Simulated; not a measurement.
# Co2Br6W, r2SCAN: a self-consistent calculation at fixed positions

Program: an electronic-structure code (development build), plane waves with its own PAW datasets. The cell is a known structure type with other elements put in, at an estimated volume. It was generated, and needn't be a real material.

## Input

Lengths are in Å, energies in eV and positions fractional. Keys for the starting density, mixing and convergence are left out.

```yaml
crystal:
  lattice:
    - [0.0, 4.758057, 4.758057]
    - [4.758057, 0.0, 4.758057]
    - [4.758057, 4.758057, 0.0]
  atoms:
    - { symbol: Co, position: [0.25, 0.25, 0.25] }
    - { symbol: Co, position: [0.75, 0.75, 0.75] }
    - { symbol: Br, position: [0.75979, 0.24021, 0.24021] }
    - { symbol: Br, position: [0.24021, 0.75979, 0.24021] }
    - { symbol: Br, position: [0.24021, 0.75979, 0.75979] }
    - { symbol: Br, position: [0.75979, 0.24021, 0.75979] }
    - { symbol: Br, position: [0.24021, 0.24021, 0.75979] }
    - { symbol: Br, position: [0.75979, 0.75979, 0.24021] }
    - { symbol: W, position: [0.0, 0.0, 0.0] }
kpoints:
  mp_grid: { grid: [4, 4, 4], shift: [0.0, 0.0, 0.0] }
magnetization:
  spin_polarized: false
scf:
  occupations: { method: cold, width: 0.1061 }
  lower_state_search: "off"
hamiltonian:
  pseudopotentials: { kind: paw }
  xc: r2scan
basis:
  ecutwfc: 500
```

## Result

- Free energy: -37408.8108 eV per cell, -4156.5345 eV per atom (its zero depends on the PAW datasets)
- Energy extrapolated to zero smearing: -37408.7983 eV per cell
- Valence electrons: 90
- k-points at the start of the run: 8
- Spin: not polarised

Electrons near each atom are the smooth valence density's integral over a sphere (radii in Å: Co 1.39, Br 1.40, W 1.40). The spheres may overlap, only waves up to 11 Å⁻¹ are summed, and the values aren't ionic charges.

| Atom | Electrons |
|---|---|
| Co 1 | 15.74 |
| Co 2 | 15.74 |
| Br 3 | 6.31 |
| Br 4 | 6.31 |
| Br 5 | 6.31 |
| Br 6 | 6.31 |
| Br 7 | 6.31 |
| Br 8 | 6.31 |
| W 9 | 13.33 |

Long-wave Fourier components of the smooth valence density, as its integral over the cell times exp(-iG·r), in electrons:

| h k l | d, Å | Re | Im |
|---|---|---|---|
| 0 0 1 | 5.494 | 13.2 | 0.00 |
| 0 1 0 | 5.494 | 13.2 | 0.00 |
| 1 0 0 | 5.494 | 13.2 | 0.00 |
| 1 1 1 | 5.494 | 13.2 | 0.00 |
| 0 1 1 | 4.758 | -9.12 | 0.00 |
| 1 0 1 | 4.758 | -9.12 | 0.00 |
| 1 1 0 | 4.758 | -9.12 | 0.00 |
| 0 1 -1 | 3.365 | 27.8 | 0.00 |
| 1 0 -1 | 3.365 | 27.8 | 0.00 |
| 1 1 2 | 3.365 | 27.8 | 0.00 |
| 1 2 1 | 3.365 | 27.8 | 0.00 |
| 1 -1 0 | 3.365 | 27.8 | 0.00 |
| 2 1 1 | 3.365 | 27.8 | 0.00 |
| 0 1 2 | 2.869 | 6.68 | 0.00 |

This state isn't known to be the ground state.
